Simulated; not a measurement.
# Cu2Se2, r2SCAN: a self-consistent calculation at fixed positions

Program: an electronic-structure code (development build), plane waves with its own PAW datasets. The cell is a known structure type with other elements put in, at an estimated volume. It was generated, and needn't be a real material.

## Input

Lengths are in Å, energies in eV and positions fractional. Keys for the starting density, mixing and convergence are left out.

```yaml
crystal:
  lattice:
    - [5.25571091, 2.62785545, 2.62785545]
    - [2.62785545, 5.25571091, 2.62785545]
    - [2.62785545, 2.62785545, 5.25571091]
  atoms:
    - { symbol: Cu, position: [0.0, 0.0, 0.0], spin: 1.0 }
    - { symbol: Cu, position: [0.5, 0.5, 0.5], spin: -1.0 }
    - { symbol: Se, position: [0.25, 0.25, 0.25] }
    - { symbol: Se, position: [0.75, 0.75, 0.75] }
kpoints:
  mp_grid: { grid: [6, 6, 6], shift: [0.0, 0.0, 0.0] }
magnetization:
  spin_polarized: true
scf:
  occupations: { method: fermi_dirac, width: 0.0421 }
hamiltonian:
  pseudopotentials: { kind: paw }
  xc: r2scan
basis:
  ecutwfc: 500
```

## Result

- Free energy: -24219.0383 eV per cell, -6054.7596 eV per atom (its zero depends on the PAW datasets)
- Energy extrapolated to zero smearing: -24219.0282 eV per cell
- Valence electrons: 70
- k-points at the start of the run: 32
- Spin: collinear, with every site's spin moment under 0.01 μB

Electrons near each atom are the smooth valence density's integral over a sphere (radii in Å: Cu 1.40, Se 1.40). The spheres may overlap, only waves up to 11 Å⁻¹ are summed, and the values aren't ionic charges.

| Atom | Electrons |
|---|---|
| Cu 1 | 18.45 |
| Cu 2 | 18.45 |
| Se 3 | 15.10 |
| Se 4 | 15.10 |

Long-wave Fourier components of the smooth valence density, as the integral over the cell of the density times exp(-iG·r), in electrons:

| h k l | d, Å | Re | Im |
|---|---|---|---|
| 0 1 1 | 3.034 | 7.33 | 0.00 |
| 1 0 1 | 3.034 | 7.33 | 0.00 |
| 1 1 0 | 3.034 | 7.33 | 0.00 |
| 2 2 2 | 3.034 | 7.32 | 0.00 |
| 1 1 2 | 2.628 | 47.0 | 0.00 |
| 2 1 1 | 2.628 | 47.0 | 0.00 |
| 1 2 1 | 2.628 | 47.0 | 0.00 |
| 0 1 -1 | 1.858 | 35.9 | 0.00 |
| 1 0 -1 | 1.858 | 35.9 | 0.00 |
| 1 -1 0 | 1.858 | 35.9 | 0.00 |
| 3 2 3 | 1.858 | 35.9 | 0.00 |
| 2 3 3 | 1.858 | 35.9 | 0.00 |
| 3 3 2 | 1.858 | 35.9 | 0.00 |
| 0 0 2 | 1.585 | 6.46 | 0.00 |

This state isn't known to be the ground state.
